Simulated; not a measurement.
# Ga2V2Ho, PBE: a self-consistent calculation at fixed positions

Program: an electronic-structure code (development build), plane waves with its own PAW datasets. The cell is a known structure type with other elements put in, at an estimated volume. It was generated, and needn't be a real material.

## Input

Lengths are in Å, energies in eV and positions fractional. Keys for the starting density, mixing and convergence are left out.

```yaml
crystal:
  lattice:
    - [0.0, 3.97736251, 0.0]
    - [3.97736251, 0.0, 0.0]
    - [1.98868076, 1.98868076, -5.31423861]
  atoms:
    - { symbol: Ga, position: [0.375, 0.375, 0.25] }
    - { symbol: Ga, position: [0.625, 0.625, 0.75] }
    - { symbol: V, position: [0.75, 0.25, 0.5], spin: 2, spin_axis: [0.26307, 0.66075, -0.70299] }
    - { symbol: V, position: [0.25, 0.75, 0.5], spin: 2, spin_axis: [-0.34497, 0.17653, 0.92186] }
    - { symbol: Ho, position: [0.0, 0.0, 0.0], spin: 4, spin_axis: [0.26307, 0.66075, -0.70299] }
kpoints:
  mp_grid: { grid: [5, 5, 4], shift: [0.5, 0.5, 0.0] }
magnetization:
  noncollinear: true
  spin_orbit: false
scf:
  occupations: { method: fermi_dirac, width: 0.0293 }
hamiltonian:
  pseudopotentials: { kind: paw }
  xc: pbe
basis:
  ecutwfc: 420
```

## Result

- Free energy: -24710.1650 eV per cell, -4942.0330 eV per atom (its zero depends on the PAW datasets)
- Energy extrapolated to zero smearing: -24710.1545 eV per cell
- Valence electrons: 73
- k-points at the start of the run: 33
- Spin: spinor wavefunctions
- Total spin moment of the cell: about (0.9, 2.4, -2.5) μB

Electrons near each atom are the smooth valence density's integral over a sphere (radii in Å: Ga 1.40, V 1.40, Ho 1.40). The spheres may overlap, only waves up to 11 Å⁻¹ are summed, and the values aren't ionic charges. The spin moments are the program's own, under a smooth weight round each atom that overlaps its neighbours', so an atom can show some of a neighbour's spin and they needn't add up to the total.

| Atom | Electrons | Spin moment (x, y, z), μB |
|---|---|---|
| Ga 1 | 12.63 | 0.00, -0.01, 0.01 |
| Ga 2 | 12.63 | 0.00, -0.01, 0.01 |
| V 3 | 12.43 | -0.01, -0.03, 0.03 |
| V 4 | 12.43 | -0.01, -0.03, 0.03 |
| Ho 5 | 18.81 | 0.94, 2.42, -2.52 |

Long-wave Fourier components of the smooth valence density, as its integral over the cell times exp(-iG·r), in electrons:

| h k l | d, Å | Re | Im |
|---|---|---|---|
| 0 0 1 | 5.314 | -4.50 | 0.00 |
| 0 1 0 | 3.725 | 1.02 | 0.00 |
| 0 1 1 | 3.725 | 1.02 | 0.00 |
| 1 0 0 | 3.725 | 1.02 | 0.00 |
| 1 0 1 | 3.725 | 1.02 | 0.00 |
| 1 -1 0 | 2.812 | 14.5 | 0.00 |
| 1 1 1 | 2.812 | 14.5 | 0.00 |
| 0 0 2 | 2.657 | 10.3 | 0.00 |
| 0 1 2 | 2.646 | 24.2 | 0.00 |
| 0 1 -1 | 2.646 | 24.2 | 0.00 |
| 1 0 2 | 2.646 | 24.2 | 0.00 |
| 1 0 -1 | 2.646 | 24.2 | 0.00 |
| 1 1 0 | 2.486 | 25.8 | 0.00 |
| 1 1 2 | 2.486 | 25.8 | 0.00 |

A later search on this cell and these settings reached a state 4.4 meV per atom lower, so the state above isn't the ground state. An open f shell has many self-consistent states, and a run often ends in a higher one.
